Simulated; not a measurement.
# Se8Nd4Cu4, revPBE: a self-consistent calculation at fixed positions

Program: an electronic-structure code (development build), plane waves with its own PAW datasets. The cell matches entry 1532153 of the Crystallography Open Database, at 1.005 times its volume per atom.

## Input

Lengths are in Å, energies in eV and positions fractional. Keys for the starting density, mixing and convergence are left out.

```yaml
crystal:
  lattice:
    - [6.699871, 0.0, 0.0]
    - [0.0, 7.425373, 0.0]
    - [-0.910662, 0.0, 7.045376]
  atoms:
    - { symbol: Se, position: [0.4027, 0.6106, 0.71959] }
    - { symbol: Se, position: [0.5973, 0.1106, 0.78041] }
    - { symbol: Se, position: [0.5973, 0.3894, 0.28041] }
    - { symbol: Se, position: [0.4027, 0.8894, 0.21959] }
    - { symbol: Nd, position: [0.807, 0.04801, 0.19902] }
    - { symbol: Nd, position: [0.193, 0.54801, 0.30098] }
    - { symbol: Nd, position: [0.193, 0.95199, 0.80098] }
    - { symbol: Nd, position: [0.807, 0.45199, 0.69902] }
    - { symbol: Cu, position: [0.4252, 0.1614, 0.4489] }
    - { symbol: Cu, position: [0.5748, 0.6614, 0.0511] }
    - { symbol: Cu, position: [0.5748, 0.8386, 0.5511] }
    - { symbol: Cu, position: [0.4252, 0.3386, 0.9489] }
    - { symbol: Se, position: [0.08004, 0.22589, 0.49993] }
    - { symbol: Se, position: [0.91996, 0.72589, 7.0e-05] }
    - { symbol: Se, position: [0.91996, 0.77411, 0.50007] }
    - { symbol: Se, position: [0.08004, 0.27411, 0.99993] }
kpoints:
  mp_grid: { grid: [3, 3, 3], shift: [0.0, 0.5, 0.5] }
magnetization:
  spin_polarized: false
scf:
  occupations: { method: fermi_dirac }
  lower_state_search: "off"
hamiltonian:
  pseudopotentials: { kind: paw }
  xc: revpbe
basis:
  ecutwfc: 420
```

## Result

- Free energy: -99668.2715 eV per cell, -6229.2670 eV per atom (its zero depends on the PAW datasets)
- Energy extrapolated to zero smearing: -99666.9806 eV per cell
- Valence electrons: 260
- k-points at the start of the run: 10
- Spin: not polarised

Electrons near each atom are the smooth valence density's integral over a sphere (radii in Å: Se 1.40, Nd 1.40, Cu 1.40). The spheres may overlap, only waves up to 11 Å⁻¹ are summed, and the values aren't ionic charges.

| Atom | Electrons |
|---|---|
| Se 1 | 15.17 |
| Se 2 | 15.17 |
| Se 3 | 15.17 |
| Se 4 | 15.17 |
| Nd 5 | 11.51 |
| Nd 6 | 11.51 |
| Nd 7 | 11.51 |
| Nd 8 | 11.51 |
| Cu 9 | 18.57 |
| Cu 10 | 18.57 |
| Cu 11 | 18.57 |
| Cu 12 | 18.57 |
| Se 13 | 15.18 |
| Se 14 | 15.18 |
| Se 15 | 15.18 |
| Se 16 | 15.18 |

Long-wave Fourier components of the smooth valence density, as its integral over the cell times exp(-iG·r), in electrons:

| h k l | d, Å | Re | Im |
|---|---|---|---|
| 1 0 0 | 6.645 | -43.9 | 0.00 |
| 0 1 1 | 5.111 | -22.2 | 0.00 |
| 0 1 -1 | 5.111 | -22.2 | 0.00 |
| 1 1 0 | 4.952 | -21.0 | 0.00 |
| 1 -1 0 | 4.952 | 21.0 | 0.00 |
| 1 1 -1 | 4.246 | 16.4 | 0.00 |
| 1 -1 -1 | 4.246 | 16.4 | 0.00 |
| 1 1 1 | 3.881 | 22.0 | 0.00 |
| 1 -1 1 | 3.881 | 22.0 | 0.00 |
| 0 2 0 | 3.713 | -39.2 | 0.00 |
| 0 0 2 | 3.523 | 28.1 | 0.00 |
| 2 0 0 | 3.322 | 54.4 | 0.00 |
| 1 0 -2 | 3.292 | 1.50 | 0.00 |
| 0 2 1 | 3.284 | 11.7 | 0.00 |

This state isn't known to be the ground state.
